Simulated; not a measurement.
# Cs, HSE06: a self-consistent calculation at fixed positions

Program: an electronic-structure code (development build), plane waves with its own PAW datasets. The cell is a known structure type with other elements put in, at an estimated volume. It was generated, and needn't be a real material.

## Input

Lengths are in Å, energies in eV and positions fractional. Keys for the starting density, mixing and convergence are left out.

```yaml
crystal:
  lattice:
    - [-2.762558, 2.762558, 2.762558]
    - [2.762558, -2.762558, 2.762558]
    - [2.762558, 2.762558, -2.762558]
  atoms:
    - { symbol: Cs, position: [0.0, 0.0, 0.0] }
kpoints:
  mp_grid: { grid: [3, 3, 3], shift: [0, 0, 0] }
magnetization:
  spin_polarized: false
scf:
  occupations: { method: gaussian, width: 0.0846 }
hamiltonian:
  pseudopotentials: { kind: paw }
  xc: hse06
basis:
  ecutwfc: 420
```

## Result

The hybrid ran on the mesh above. Its free energy and density were then corrected to a 5×5×5 mesh, by adding the change that a PBE run showed between the two meshes.

- Free energy: -5675.6056 eV per cell, -5675.6056 eV per atom (its zero depends on the PAW datasets)
- Valence electrons: 9
- k-points at the start of the run: 4
- Spin: not polarised

Electrons near each atom are the smooth valence density's integral over a sphere (radii in Å: Cs 1.40). The spheres may overlap, only waves up to 11 Å⁻¹ are summed, and the values aren't ionic charges.

| Atom | Electrons |
|---|---|
| Cs 1 | 6.67 |

Long-wave Fourier components of the smooth valence density, as its integral over the cell times exp(-iG·r), in electrons:

| h k l | d, Å | Re | Im |
|---|---|---|---|
| 0 0 1 | 3.907 | 4.48 | 0.00 |
| 0 1 0 | 3.907 | 4.48 | 0.00 |
| 0 1 -1 | 3.907 | 4.48 | 0.00 |
| 1 0 0 | 3.907 | 4.48 | 0.00 |
| 1 0 -1 | 3.907 | 4.48 | 0.00 |
| 1 -1 0 | 3.907 | 4.48 | 0.00 |
| 1 1 -1 | 2.763 | 2.50 | 0.00 |
| 1 -1 1 | 2.763 | 2.50 | 0.00 |
| 1 -1 -1 | 2.763 | 2.50 | 0.00 |
| 2 0 -1 | 2.256 | 1.27 | 0.00 |
| 2 -1 0 | 2.256 | 1.27 | 0.00 |
| 2 -1 -1 | 2.256 | 1.27 | 0.00 |
| 0 1 1 | 2.256 | 1.27 | 0.00 |
| 0 1 -2 | 2.256 | 1.27 | 0.00 |

This state isn't known to be the ground state.
